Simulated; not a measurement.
# Eu2CrH6, a composed functional +U: a self-consistent calculation at fixed positions

Program: an electronic-structure code (development build), plane waves with its own PAW datasets. The cell is a known structure type with other elements put in, at an estimated volume. It was generated, and needn't be a real material.

## Input

Lengths are in Å, energies in eV and positions fractional. Keys for the starting density, mixing and convergence are left out.

```yaml
crystal:
  lattice:
    - [5.491979, 0.0, 0.0]
    - [-2.74599, 4.756197, 0.0]
    - [0.0, 0.0, 4.089772]
  atoms:
    - { symbol: Eu, position: [0.3333, 0.6667, 0.2641] }
    - { symbol: Eu, position: [0.6667, 0.3333, 0.7359] }
    - { symbol: Cr, position: [0.0, 0.0, 0.0] }
    - { symbol: H, position: [0.8221, 0.1779, 0.243] }
    - { symbol: H, position: [0.8221, 0.6442, 0.243] }
    - { symbol: H, position: [0.3558, 0.1779, 0.243] }
    - { symbol: H, position: [0.1779, 0.8221, 0.757] }
    - { symbol: H, position: [0.6442, 0.8221, 0.757] }
    - { symbol: H, position: [0.1779, 0.3558, 0.757] }
kpoints:
  mp_grid: { grid: [4, 4, 5], shift: [0.0, 0.0, 0.0] }
magnetization:
  spin_polarized: false
scf:
  occupations: { method: fermi_dirac }
hamiltonian:
  pseudopotentials: { kind: paw }
  xc: { exchange: r2scan, correlation: pbe }
  hubbard:
    projectors: all-electron-ortho-atomic
    sites:
      - { species: Cr, l: d, u_eff: 2.22 }
      - { species: Eu, l: f, u_eff: 4.49 }
basis:
  ecutwfc: 500
```

## Result

- Free energy: -21021.3279 eV per cell, -2335.7031 eV per atom (its zero depends on the PAW datasets)
- Energy extrapolated to zero smearing: -21021.2162 eV per cell
- Valence electrons: 54
- k-points at the start of the run: 42 (the crystal's symmetry wasn't imposed)
- Spin: not polarised

Electrons near each atom are the smooth valence density's integral over a sphere (radii in Å: Eu 1.40, Cr 1.40, H 0.66). The spheres may overlap, only waves up to 11 Å⁻¹ are summed, and the values aren't ionic charges.

| Atom | Electrons |
|---|---|
| Eu 1 | 14.54 |
| Eu 2 | 14.54 |
| Cr 3 | 13.17 |
| H 4 | 0.65 |
| H 5 | 0.65 |
| H 6 | 0.65 |
| H 7 | 0.65 |
| H 8 | 0.65 |
| H 9 | 0.65 |

Eigenvalues of the Hubbard occupation matrices (for one spin):

- Eu 1 4f: 0.00 0.01 0.01 0.17 1.00 1.00 1.00
- Eu 2 4f: 0.00 0.01 0.01 0.17 1.00 1.00 1.00
- Cr 3 3d: 0.16 0.16 0.57 0.88 0.88

Long-wave Fourier components of the smooth valence density, as its integral over the cell times exp(-iG·r), in electrons:

| h k l | d, Å | Re | Im |
|---|---|---|---|
| 0 1 0 | 4.756 | -0.65 | 0.00 |
| 1 -1 0 | 4.756 | -0.66 | 0.00 |
| 1 0 0 | 4.756 | -0.65 | 0.00 |
| 0 0 1 | 4.090 | 9.29 | 0.00 |
| 0 1 1 | 3.101 | 25.8 | 0.00 |
| 0 1 -1 | 3.101 | -4.97 | 0.00 |
| 1 -1 1 | 3.101 | 25.8 | 0.00 |
| 1 -1 -1 | 3.101 | -4.97 | 0.00 |
| 1 0 1 | 3.101 | -4.97 | 0.00 |
| 1 0 -1 | 3.101 | 25.8 | 0.00 |
| 1 -2 0 | 2.746 | 25.1 | 0.00 |
| 1 1 0 | 2.746 | 25.1 | 0.00 |
| 2 -1 0 | 2.746 | 25.1 | 0.00 |
| 0 2 0 | 2.378 | -1.59 | 0.00 |

This state isn't known to be the ground state.
